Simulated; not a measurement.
# UNi2Ge2, PBE: a self-consistent calculation at fixed positions

Program: an electronic-structure code (development build), plane waves with its own PAW datasets. The cell matches entry 1540359 of the Crystallography Open Database, at 1.047 times its volume per atom.

## Input

Lengths are in Å, energies in eV and positions fractional. Keys for the starting density, mixing and convergence are left out.

```yaml
crystal:
  lattice:
    - [0.0, 4.169219, 0.0]
    - [4.169219, 0.0, 0.0]
    - [2.084609, 2.084609, -4.804857]
  atoms:
    - { symbol: U, position: [0.0, 0.0, 0.0] }
    - { symbol: Ni, position: [0.75, 0.25, 0.5] }
    - { symbol: Ni, position: [0.25, 0.75, 0.5] }
    - { symbol: Ge, position: [0.376, 0.376, 0.248] }
    - { symbol: Ge, position: [0.624, 0.624, 0.752] }
kpoints:
  mp_grid: { grid: [5, 5, 4], shift: [0.0, 0.0, 0.5] }
magnetization:
  spin_polarized: false
scf:
  occupations: { method: fermi_dirac }
  lower_state_search: "off"
hamiltonian:
  pseudopotentials: { kind: paw }
  xc: pbe
basis:
  ecutwfc: 420
```

## Result

- Free energy: -34361.7167 eV per cell, -6872.3433 eV per atom (its zero depends on the PAW datasets)
- Energy extrapolated to zero smearing: -34361.5508 eV per cell
- Valence electrons: 78
- k-points at the start of the run: 30
- Spin: not polarised

Electrons near each atom are the smooth valence density's integral over a sphere (radii in Å: U 1.40, Ni 1.38, Ge 1.40). The spheres may overlap, only waves up to 11 Å⁻¹ are summed, and the values aren't ionic charges.

| Atom | Electrons |
|---|---|
| U 1 | 10.78 |
| Ni 2 | 17.92 |
| Ni 3 | 17.92 |
| Ge 4 | 13.43 |
| Ge 5 | 13.43 |

Long-wave Fourier components of the smooth valence density, as the integral over the cell of the density times exp(-iG·r), in electrons:

| h k l | d, Å | Re | Im |
|---|---|---|---|
| 0 0 1 | 4.805 | -22.3 | 0.00 |
| 0 1 0 | 3.825 | -7.99 | 0.00 |
| 0 1 1 | 3.825 | -7.99 | 0.00 |
| 1 0 0 | 3.825 | -7.99 | 0.00 |
| 1 0 1 | 3.825 | -7.99 | 0.00 |
| 1 1 1 | 2.948 | -2.72 | 0.00 |
| 1 -1 0 | 2.948 | -2.72 | 0.00 |
| 0 1 -1 | 2.540 | 16.0 | 0.00 |
| 1 0 -1 | 2.540 | 16.0 | 0.00 |
| 0 1 2 | 2.540 | 16.0 | 0.00 |
| 1 0 2 | 2.540 | 16.0 | 0.00 |
| 1 1 0 | 2.513 | 28.7 | 0.00 |
| 1 -1 1 | 2.513 | 28.7 | 0.00 |
| 1 -1 -1 | 2.513 | 28.7 | 0.00 |

This state isn't known to be the ground state. Spin polarisation was switched off, and a magnetic state may lie much lower.
